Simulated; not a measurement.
# Ir2CB2Ce, PBE: a self-consistent calculation at fixed positions

Program: an electronic-structure code (development build), plane waves with its own PAW datasets. The cell is strained, with displaced atoms. It was generated, and needn't be a real material.

## Input

Lengths are in Å, energies in eV and positions fractional. Keys for the starting density, mixing and convergence are left out.

```yaml
crystal:
  lattice:
    - [0.047272, 3.775486, 0.035636]
    - [3.827311, 0.047272, -0.005261]
    - [1.944369, 1.863434, -5.179054]
  atoms:
    - { symbol: Ir, position: [0.741774, 0.240825, 0.514036] }
    - { symbol: Ir, position: [0.2297, 0.714545, 0.495433] }
    - { symbol: C, position: [0.016497, 0.027467, 0.991247] }
    - { symbol: B, position: [0.082561, 0.105834, 0.719567] }
    - { symbol: B, position: [0.845837, 0.827264, 0.307454] }
    - { symbol: Ce, position: [0.484884, 0.524476, 0.010991] }
kpoints:
  mp_grid: { grid: [5, 5, 4], shift: [0.5, 0.5, 0.5] }
magnetization:
  spin_polarized: false
scf:
  occupations: { method: fermi_dirac }
  lower_state_search: "off"
hamiltonian:
  pseudopotentials: { kind: paw }
  xc: pbe
basis:
  ecutwfc: 420
```

## Result

- Free energy: -31011.7114 eV per cell, -5168.6186 eV per atom (its zero depends on the PAW datasets)
- Energy extrapolated to zero smearing: -31011.6463 eV per cell
- Valence electrons: 56
- k-points at the start of the run: 50
- Spin: not polarised

Electrons near each atom are the smooth valence density's integral over a sphere (radii in Å: Ir 1.40, C 1.06, B 1.15, Ce 1.40). The spheres may overlap, only waves up to 11 Å⁻¹ are summed, and the values aren't ionic charges.

| Atom | Electrons |
|---|---|
| Ir 1 | 16.52 |
| Ir 2 | 16.48 |
| C 3 | 4.11 |
| B 4 | 3.76 |
| B 5 | 3.46 |
| Ce 6 | 9.37 |

Long-wave Fourier components of the smooth valence density, as its integral over the cell times exp(-iG·r), in electrons:

| h k l | d, Å | Re | Im |
|---|---|---|---|
| 0 0 1 | 5.194 | -17.5 | 0.54 |
| 0 1 1 | 3.594 | 2.21 | 1.62 |
| 0 1 0 | 3.587 | -2.79 | 0.62 |
| 1 0 0 | 3.569 | 0.30 | -0.23 |
| 1 0 1 | 3.526 | -3.76 | -0.20 |
| 1 1 1 | 2.721 | -9.29 | -3.67 |
| 1 -1 0 | 2.654 | -9.60 | 1.98 |
| 0 0 2 | 2.597 | 20.3 | -0.87 |
| 1 0 -1 | 2.575 | -2.66 | -1.43 |
| 0 1 2 | 2.571 | -6.48 | 0.50 |
| 0 1 -1 | 2.563 | -2.76 | -0.71 |
| 1 0 2 | 2.528 | -0.63 | 0.14 |
| 1 1 0 | 2.422 | 19.5 | 2.72 |
| 1 1 2 | 2.399 | 18.3 | 1.46 |

This state isn't known to be the ground state.
